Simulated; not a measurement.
# F3Mo, PBE: a self-consistent calculation at fixed positions

Program: an electronic-structure code (development build), plane waves with its own PAW datasets. The cell is disordered. It was generated, and needn't be a real material.

## Input

Lengths are in Å, energies in eV and positions fractional. Keys for the starting density, mixing and convergence are left out.

```yaml
crystal:
  lattice:
    - [4.511338, 0.272927, 0.730484]
    - [-0.584687, 4.177227, -0.838288]
    - [0.403987, -0.540175, 3.55418]
  atoms:
    - { symbol: F, position: [0.602751, 0.039871, 0.475652] }
    - { symbol: F, position: [0.672376, 0.57988, 0.188873] }
    - { symbol: F, position: [0.486892, 0.151623, 0.058495] }
    - { symbol: Mo, position: [0.224413, 0.560669, 0.809563] }
kpoints:
  mp_grid: { grid: [4, 5, 6], shift: [0.5, 0.0, 0.5] }
magnetization:
  spin_polarized: false
scf:
  occupations: { method: fermi_dirac }
  lower_state_search: "off"
hamiltonian:
  pseudopotentials: { kind: paw }
  xc: pbe
basis:
  ecutwfc: 420
```

## Result

- Free energy: -7369.7876 eV per cell, -1842.4469 eV per atom (its zero depends on the PAW datasets)
- Energy extrapolated to zero smearing: -7369.6258 eV per cell
- Valence electrons: 35
- k-points at the start of the run: 60
- Spin: not polarised

Electrons near each atom are the smooth valence density's integral over a sphere (radii in Å: F 0.96, Mo 1.40). The spheres may overlap, only waves up to 11 Å⁻¹ are summed, and the values aren't ionic charges.

| Atom | Electrons |
|---|---|
| F 1 | 6.55 |
| F 2 | 6.57 |
| F 3 | 6.54 |
| Mo 4 | 11.78 |

Long-wave Fourier components of the smooth valence density, as the integral over the cell of the density times exp(-iG·r), in electrons:

| h k l | d, Å | Re | Im |
|---|---|---|---|
| 1 0 0 | 4.423 | -12.6 | -1.18 |
| 0 1 0 | 4.025 | -4.78 | 0.00 |
| 0 0 1 | 3.290 | 4.77 | -0.58 |
| 0 1 -1 | 3.114 | -4.72 | 3.43 |
| 1 -1 0 | 3.004 | -7.25 | 1.02 |
| 1 0 1 | 3.002 | 10.4 | 1.42 |
| 1 1 0 | 2.950 | -5.27 | 10.3 |
| 1 -1 1 | 2.890 | -7.17 | -10.9 |
| 1 0 -1 | 2.384 | -10.6 | -8.78 |
| 1 1 -1 | 2.301 | 7.96 | -2.70 |
| 2 0 0 | 2.211 | -2.24 | -8.63 |
| 0 1 1 | 2.208 | -6.39 | -3.25 |
| 1 1 1 | 2.105 | -6.27 | 2.28 |
| 2 0 1 | 2.077 | -1.95 | -1.03 |

This state isn't known to be the ground state.
